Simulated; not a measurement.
# NiSnU, PBE with spin-orbit coupling: a self-consistent calculation at fixed positions

Program: an electronic-structure code (development build), plane waves with its own PAW datasets. The cell matches entry 1539410 of the Crystallography Open Database, at 1.004 times its volume per atom.

## Input

Lengths are in Å, energies in eV and positions fractional. Keys for the starting density, mixing and convergence are left out.

```yaml
crystal:
  lattice:
    - [0.0, 3.19646056, 3.19646056]
    - [3.19646056, 0.0, 3.19646056]
    - [3.19646056, 3.19646056, 0.0]
  atoms:
    - { symbol: Ni, position: [0.0, 0.0, 0.0], spin: 2, spin_axis: [-0.08529, 0.61414, 0.78458] }
    - { symbol: Sn, position: [0.25, 0.25, 0.25] }
    - { symbol: U, position: [0.5, 0.5, 0.5], spin: 2, spin_axis: [-0.08529, 0.61414, 0.78458] }
kpoints:
  mp_grid: { grid: [5, 5, 5], shift: [0.0, 0.0, 0.0] }
magnetization:
  noncollinear: true
  spin_orbit: true
scf:
  occupations: { method: cold, width: 0.0957 }
hamiltonian:
  pseudopotentials: { kind: paw_fr }
  xc: pbe
basis:
  ecutwfc: 420
```

## Result

- Free energy: -26039.8746 eV per cell, -8679.9582 eV per atom (its zero depends on the PAW datasets)
- Energy extrapolated to zero smearing: -26039.8757 eV per cell
- Valence electrons: 46
- k-points at the start of the run: 125
- Spin: spinor wavefunctions
- Total spin moment of the cell: about (-0.8, 0.8, 0.8) μB

Electrons near each atom are the smooth valence density's integral over a sphere (radii in Å: Ni 1.38, Sn 1.40, U 1.40). The spheres may overlap, only waves up to 11 Å⁻¹ are summed, and the values aren't ionic charges. The spin moments are the program's own, under a smooth weight round each atom that overlaps its neighbours', so an atom can show some of a neighbour's spin and they needn't add up to the total.

| Atom | Electrons | Spin moment (x, y, z), μB |
|---|---|---|
| Ni 1 | 17.49 | 0.10, -0.10, -0.10 |
| Sn 2 | 12.84 | -0.01, 0.01, 0.01 |
| U 3 | 11.04 | -0.68, 0.66, 0.65 |

Long-wave Fourier components of the smooth valence density, as the integral over the cell of the density times exp(-iG·r), in electrons:

| h k l | d, Å | Re | Im |
|---|---|---|---|
| 0 0 1 | 3.691 | 7.56 | -9.58 |
| 0 1 0 | 3.691 | 7.56 | -9.58 |
| 1 0 0 | 3.691 | 7.56 | -9.58 |
| 1 1 1 | 3.691 | 7.56 | 9.58 |
| 0 1 1 | 3.196 | 11.4 | 0.00 |
| 1 0 1 | 3.196 | 11.4 | 0.00 |
| 1 1 0 | 3.196 | 11.4 | 0.00 |
| 0 1 -1 | 2.260 | 20.6 | 0.00 |
| 1 0 -1 | 2.260 | 20.6 | 0.00 |
| 1 1 2 | 2.260 | 20.6 | 0.00 |
| 1 2 1 | 2.260 | 20.6 | 0.00 |
| 1 -1 0 | 2.260 | 20.6 | 0.00 |
| 2 1 1 | 2.260 | 20.6 | 0.00 |
| 0 1 2 | 1.927 | 8.26 | 4.85 |

This state isn't known to be the ground state. An open f shell has many self-consistent states, and a run often ends in a higher one.
